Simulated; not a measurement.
# Ru2Sn8Lu2, a composed functional: a self-consistent calculation at fixed positions

Program: an electronic-structure code (development build), plane waves with its own PAW datasets. The cell is a known structure type with other elements put in, at an estimated volume. It was generated, and needn't be a real material.

## Input

Lengths are in Å, energies in eV and positions fractional. Keys for the starting density, mixing and convergence are left out.

```yaml
crystal:
  lattice:
    - [0.0, 6.85951685, 0.0]
    - [6.85951685, 0.0, 0.0]
    - [3.42975842, 3.42975842, -5.6837302]
  atoms:
    - { symbol: Ru, position: [0.25, 0.25, 0.5] }
    - { symbol: Ru, position: [0.75, 0.75, 0.5] }
    - { symbol: Sn, position: [0.70555, 0.51527, 0.27918] }
    - { symbol: Sn, position: [0.51527, 0.01527, 0.27918] }
    - { symbol: Sn, position: [0.01527, 0.20555, 0.27918] }
    - { symbol: Sn, position: [0.20555, 0.70555, 0.27918] }
    - { symbol: Sn, position: [0.79445, 0.29445, 0.72082] }
    - { symbol: Sn, position: [0.98473, 0.79445, 0.72082] }
    - { symbol: Sn, position: [0.48473, 0.98473, 0.72082] }
    - { symbol: Sn, position: [0.29445, 0.48473, 0.72082] }
    - { symbol: Lu, position: [0.0, 0.0, 0.0] }
    - { symbol: Lu, position: [0.5, 0.5, 0.0] }
kpoints:
  mp_grid: { grid: [3, 3, 3], shift: [0.0, 0.0, 0.0] }
magnetization:
  spin_polarized: false
scf:
  occupations: { method: methfessel_paxton, width: 0.1377 }
  lower_state_search: "off"
hamiltonian:
  pseudopotentials: { kind: paw }
  xc: { exchange: { b88: 0.2, pbe: 0.8 }, correlation: pbe }
basis:
  ecutwfc: 420
```

## Result

- Free energy: -89471.3920 eV per cell, -7455.9493 eV per atom (its zero depends on the PAW datasets)
- Energy extrapolated to zero smearing: -89471.3876 eV per cell
- Valence electrons: 194
- k-points at the start of the run: 6
- Spin: not polarised

Electrons near each atom are the smooth valence density's integral over a sphere (radii in Å: Ru 1.40, Sn 1.40, Lu 1.40). The spheres may overlap, only waves up to 11 Å⁻¹ are summed, and the values aren't ionic charges.

| Atom | Electrons |
|---|---|
| Ru 1 | 15.15 |
| Ru 2 | 15.15 |
| Sn 3 | 12.32 |
| Sn 4 | 12.32 |
| Sn 5 | 12.32 |
| Sn 6 | 12.32 |
| Sn 7 | 12.32 |
| Sn 8 | 12.32 |
| Sn 9 | 12.32 |
| Sn 10 | 12.32 |
| Lu 11 | 23.08 |
| Lu 12 | 23.08 |

Long-wave Fourier components of the smooth valence density, as its integral over the cell times exp(-iG·r), in electrons:

| h k l | d, Å | Re | Im |
|---|---|---|---|
| 0 0 1 | 5.684 | -0.61 | 0.00 |
| 1 1 1 | 4.850 | 40.5 | 0.00 |
| 1 -1 0 | 4.850 | 40.5 | 0.00 |
| 1 1 2 | 3.689 | 19.8 | 0.00 |
| 1 1 0 | 3.689 | 19.8 | 0.00 |
| 1 -1 1 | 3.689 | 19.8 | 0.00 |
| 1 -1 -1 | 3.689 | 19.8 | 0.00 |
| 0 2 1 | 3.430 | 32.2 | 0.00 |
| 2 0 1 | 3.430 | 32.2 | 0.00 |
| 1 2 1 | 2.962 | 31.7 | 0.00 |
| 1 2 2 | 2.962 | 31.7 | 0.00 |
| 1 -2 0 | 2.962 | -31.7 | 0.00 |
| 1 -2 -1 | 2.962 | -31.7 | 0.00 |
| 2 1 1 | 2.962 | -31.7 | 0.00 |

This state isn't known to be the ground state.
